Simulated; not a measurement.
# Pd2Ag2S2, a composed functional: a self-consistent calculation at fixed positions

Program: an electronic-structure code (development build), plane waves with its own PAW datasets. The cell is a known structure type with other elements put in, at an estimated volume. It was generated, and needn't be a real material.

## Input

Lengths are in Å, energies in eV and positions fractional. Keys for the starting density, mixing and convergence are left out.

```yaml
crystal:
  lattice:
    - [4.022646, 0.0, 0.0]
    - [0.0, 3.988348, 0.0]
    - [0.0, 0.0, 6.183409]
  atoms:
    - { symbol: Pd, position: [0.25, 0.75, 0.105], spin: 1.0 }
    - { symbol: Pd, position: [0.75, 0.25, 0.895], spin: 1.0 }
    - { symbol: Ag, position: [0.25, 0.25, 0.449] }
    - { symbol: Ag, position: [0.75, 0.75, 0.551] }
    - { symbol: S, position: [0.25, 0.25, 0.873] }
    - { symbol: S, position: [0.75, 0.75, 0.127] }
kpoints:
  mp_grid: { grid: [5, 5, 3], shift: [0.0, 0.5, 0.0] }
magnetization:
  spin_polarized: true
scf:
  occupations: { method: fermi_dirac, width: 0.0412 }
hamiltonian:
  pseudopotentials: { kind: paw }
  xc: { exchange: r2scan, correlation: pbe }
basis:
  ecutwfc: 500
```

## Result

- Free energy: -30985.7908 eV per cell, -5164.2985 eV per atom (its zero depends on the PAW datasets)
- Energy extrapolated to zero smearing: -30985.7805 eV per cell
- Valence electrons: 86
- k-points at the start of the run: 18
- Spin: collinear, with every site's spin moment under 0.01 μB

Electrons near each atom are the smooth valence density's integral over a sphere (radii in Å: Pd 1.40, Ag 1.40, S 1.32). The spheres may overlap, only waves up to 11 Å⁻¹ are summed, and the values aren't ionic charges.

| Atom | Electrons |
|---|---|
| Pd 1 | 18.17 |
| Pd 2 | 18.17 |
| Ag 3 | 17.99 |
| Ag 4 | 17.99 |
| S 5 | 6.29 |
| S 6 | 6.29 |

Long-wave Fourier components of the smooth valence density, as its integral over the cell times exp(-iG·r), in electrons:

| h k l | d, Å | Re | Im |
|---|---|---|---|
| 0 0 1 | 6.183 | -0.15 | 0.00 |
| 1 0 1 | 3.372 | -19.7 | 0.00 |
| 1 0 -1 | 3.372 | 19.7 | 0.00 |
| 0 1 1 | 3.352 | 11.3 | 0.00 |
| 0 1 -1 | 3.352 | -11.3 | 0.00 |
| 0 0 2 | 3.092 | 26.4 | 0.00 |
| 1 1 0 | 2.832 | -6.67 | 0.00 |
| 1 -1 0 | 2.832 | 6.67 | 0.00 |
| 1 1 1 | 2.575 | 34.6 | 0.00 |
| 1 1 -1 | 2.575 | 34.6 | 0.00 |
| 1 -1 1 | 2.575 | -34.6 | 0.00 |
| 1 -1 -1 | 2.575 | -34.6 | 0.00 |
| 1 0 2 | 2.451 | -2.55 | 0.00 |
| 1 0 -2 | 2.451 | 2.55 | 0.00 |

This state isn't known to be the ground state.
